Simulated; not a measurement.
# Pd4S8, r2SCAN: a self-consistent calculation at fixed positions

Program: an electronic-structure code (development build), plane waves with its own PAW datasets. The cell is a known structure type with other elements put in, at an estimated volume. It was generated, and needn't be a real material.

## Input

Lengths are in Å, energies in eV and positions fractional. Keys for the starting density, mixing and convergence are left out.

```yaml
crystal:
  lattice:
    - [5.715093, 0.0, 0.0]
    - [0.0, 5.715093, 0.0]
    - [0.0, 0.0, 5.715093]
  atoms:
    - { symbol: Pd, position: [0.0, 0.0, 0.0] }
    - { symbol: Pd, position: [0.5, 0.0, 0.5] }
    - { symbol: Pd, position: [0.5, 0.5, 0.0] }
    - { symbol: Pd, position: [0.0, 0.5, 0.5] }
    - { symbol: S, position: [0.38987, 0.38987, 0.38987] }
    - { symbol: S, position: [0.11013, 0.61013, 0.88987] }
    - { symbol: S, position: [0.88987, 0.11013, 0.61013] }
    - { symbol: S, position: [0.61013, 0.88987, 0.11013] }
    - { symbol: S, position: [0.61013, 0.61013, 0.61013] }
    - { symbol: S, position: [0.88987, 0.38987, 0.11013] }
    - { symbol: S, position: [0.11013, 0.88987, 0.38987] }
    - { symbol: S, position: [0.38987, 0.11013, 0.88987] }
kpoints:
  mp_grid: { grid: [3, 3, 3], shift: [0.0, 0.0, 0.0] }
magnetization:
  spin_polarized: false
scf:
  occupations: { method: gaussian, width: 0.1911 }
  lower_state_search: "off"
hamiltonian:
  pseudopotentials: { kind: paw }
  xc: r2scan
basis:
  ecutwfc: 500
```

## Result

- Free energy: -35191.2347 eV per cell, -2932.6029 eV per atom (its zero depends on the PAW datasets)
- Energy extrapolated to zero smearing: -35191.1707 eV per cell
- Valence electrons: 120
- k-points at the start of the run: 4
- Spin: not polarised

Electrons near each atom are the smooth valence density's integral over a sphere (radii in Å: Pd 1.40, S 1.32). The spheres may overlap, only waves up to 11 Å⁻¹ are summed, and the values aren't ionic charges.

| Atom | Electrons |
|---|---|
| Pd 1 | 17.64 |
| Pd 2 | 17.64 |
| Pd 3 | 17.64 |
| Pd 4 | 17.64 |
| S 5 | 5.51 |
| S 6 | 5.51 |
| S 7 | 5.51 |
| S 8 | 5.51 |
| S 9 | 5.51 |
| S 10 | 5.51 |
| S 11 | 5.51 |
| S 12 | 5.51 |

Long-wave Fourier components of the smooth valence density, as the integral over the cell of the density times exp(-iG·r), in electrons:

| h k l | d, Å | Re | Im |
|---|---|---|---|
| 1 1 1 | 3.300 | 39.2 | 0.00 |
| 1 1 -1 | 3.300 | 39.2 | 0.00 |
| 1 -1 1 | 3.300 | 39.2 | 0.00 |
| 1 -1 -1 | 3.300 | 39.2 | 0.00 |
| 0 0 2 | 2.857 | 48.2 | 0.00 |
| 0 2 0 | 2.857 | 48.2 | 0.00 |
| 2 0 0 | 2.857 | 48.2 | 0.00 |
| 0 2 1 | 2.556 | 9.23 | 0.00 |
| 0 2 -1 | 2.556 | -9.23 | 0.00 |
| 1 0 2 | 2.556 | 9.23 | 0.00 |
| 1 0 -2 | 2.556 | -9.23 | 0.00 |
| 2 1 0 | 2.556 | 9.23 | 0.00 |
| 2 -1 0 | 2.556 | -9.23 | 0.00 |
| 1 1 2 | 2.333 | -5.64 | 0.00 |

This state isn't known to be the ground state.
